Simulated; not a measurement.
# Tl4S4, a composed functional: a self-consistent calculation at fixed positions

Program: an electronic-structure code (development build), plane waves with its own PAW datasets. The cell is strained, with displaced atoms. It was generated, and needn't be a real material.

## Input

Lengths are in Å, energies in eV and positions fractional. Keys for the starting density, mixing and convergence are left out.

```yaml
crystal:
  lattice:
    - [-4.156039, 4.125789, 3.332486]
    - [4.094023, -4.086868, 3.216914]
    - [3.907662, 3.838491, -3.287922]
  atoms:
    - { symbol: Tl, position: [0.761723, 0.257491, 0.496744] }
    - { symbol: Tl, position: [0.249008, 0.752782, 0.501047] }
    - { symbol: Tl, position: [0.259358, 0.242769, 0.031106] }
    - { symbol: Tl, position: [0.7648, 0.768148, 0.012525] }
    - { symbol: S, position: [0.671612, 0.167933, 0.872459] }
    - { symbol: S, position: [0.162309, 0.287805, 0.500802] }
    - { symbol: S, position: [0.30738, 0.791448, 0.137342] }
    - { symbol: S, position: [0.811814, 0.662635, 0.506947] }
kpoints:
  mp_grid: { grid: [4, 4, 4], shift: [0.5, 0.5, 0.5] }
magnetization:
  spin_polarized: false
scf:
  occupations: { method: cold, width: 0.1094 }
  lower_state_search: "off"
hamiltonian:
  pseudopotentials: { kind: paw }
  xc: { exchange: r2scan, correlation: pbe }
basis:
  ecutwfc: 500
```

## Result

- Free energy: -49452.8634 eV per cell, -6181.6079 eV per atom (its zero depends on the PAW datasets)
- Energy extrapolated to zero smearing: -49452.8634 eV per cell
- Valence electrons: 76
- k-points at the start of the run: 32
- Spin: not polarised

Electrons near each atom are the smooth valence density's integral over a sphere (radii in Å: Tl 1.40, S 1.32). The spheres may overlap, only waves up to 11 Å⁻¹ are summed, and the values aren't ionic charges.

| Atom | Electrons |
|---|---|
| Tl 1 | 11.23 |
| Tl 2 | 11.24 |
| Tl 3 | 11.16 |
| Tl 4 | 11.16 |
| S 5 | 5.22 |
| S 6 | 5.20 |
| S 7 | 5.24 |
| S 8 | 5.24 |

Long-wave Fourier components of the smooth valence density, as its integral over the cell times exp(-iG·r), in electrons:

| h k l | d, Å | Re | Im |
|---|---|---|---|
| 1 -1 0 | 5.819 | -3.34 | -0.71 |
| 0 0 1 | 5.469 | -3.19 | -2.92 |
| 1 0 -1 | 5.109 | 0.08 | 0.09 |
| 1 0 0 | 5.082 | 1.50 | 0.04 |
| 0 1 -1 | 5.029 | 3.03 | 0.31 |
| 0 1 0 | 5.021 | 1.28 | -0.17 |
| 1 -1 -1 | 3.994 | 24.7 | 1.91 |
| 1 -1 1 | 3.976 | 25.0 | -2.11 |
| 1 1 -1 | 3.274 | -17.9 | 3.61 |
| 2 -1 -1 | 3.225 | -6.58 | -0.28 |
| 2 -1 0 | 3.214 | 6.84 | 0.16 |
| 1 -2 0 | 3.167 | -5.44 | 1.64 |
| 1 -2 1 | 3.165 | 10.8 | -2.41 |
| 1 0 -2 | 3.090 | 10.4 | 1.30 |

This state isn't known to be the ground state.
